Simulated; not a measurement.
# Li3PrSb2, PBE: a self-consistent calculation at fixed positions

Program: an electronic-structure code (development build), plane waves with its own PAW datasets. The cell is disordered. It was generated, and needn't be a real material.

## Input

Lengths are in Å, energies in eV and positions fractional. Keys for the starting density, mixing and convergence are left out.

```yaml
crystal:
  lattice:
    - [5.551233, 1.497992, 0.857352]
    - [0.441412, 5.236944, -0.081776]
    - [0.44627, -0.175089, 4.800118]
  atoms:
    - { symbol: Li, position: [0.778979, 0.192756, 0.900552] }
    - { symbol: Li, position: [0.892749, 0.685643, 0.690778] }
    - { symbol: Li, position: [0.267737, 0.774709, 0.353942] }
    - { symbol: Pr, position: [0.22337, 0.29433, 0.018372] }
    - { symbol: Sb, position: [0.66771, 0.387506, 0.447882] }
    - { symbol: Sb, position: [0.707975, 0.848388, 0.251302] }
kpoints:
  mp_grid: { grid: [4, 4, 4], shift: [0.0, 0.0, 0.0] }
magnetization:
  spin_polarized: false
scf:
  occupations: { method: fermi_dirac }
  lower_state_search: "off"
hamiltonian:
  pseudopotentials: { kind: paw }
  xc: pbe
basis:
  ecutwfc: 420
```

## Result

- Free energy: -20517.4249 eV per cell, -3419.5708 eV per atom (its zero depends on the PAW datasets)
- Energy extrapolated to zero smearing: -20517.1094 eV per cell
- Valence electrons: 52
- k-points at the start of the run: 36
- Spin: not polarised

Electrons near each atom are the smooth valence density's integral over a sphere (radii in Å: Li 1.40, Pr 1.40, Sb 1.40). The spheres may overlap, only waves up to 11 Å⁻¹ are summed, and the values aren't ionic charges.

| Atom | Electrons |
|---|---|
| Li 1 | 3.01 |
| Li 2 | 2.89 |
| Li 3 | 2.76 |
| Pr 4 | 10.43 |
| Sb 5 | 13.28 |
| Sb 6 | 13.29 |

Long-wave Fourier components of the smooth valence density, as its integral over the cell times exp(-iG·r), in electrons:

| h k l | d, Å | Re | Im |
|---|---|---|---|
| 1 0 0 | 5.297 | -5.64 | 14.8 |
| 0 1 0 | 4.911 | -4.47 | -4.48 |
| 0 0 1 | 4.660 | -2.90 | -14.9 |
| 1 1 0 | 4.477 | -6.00 | 1.94 |
| 1 0 1 | 4.049 | 14.8 | -7.69 |
| 0 1 -1 | 3.624 | -0.26 | -0.13 |
| 1 1 1 | 3.398 | -13.1 | 9.21 |
| 0 1 1 | 3.180 | 11.5 | -6.80 |
| 1 0 -1 | 3.125 | -1.93 | -16.6 |
| 1 -1 0 | 3.096 | 6.30 | -0.26 |
| 1 1 -1 | 3.082 | -13.6 | -0.81 |
| 1 -1 1 | 2.907 | 11.2 | 7.14 |
| 2 1 0 | 2.778 | -4.84 | 4.70 |
| 2 0 0 | 2.648 | -18.0 | -9.59 |

This state isn't known to be the ground state.
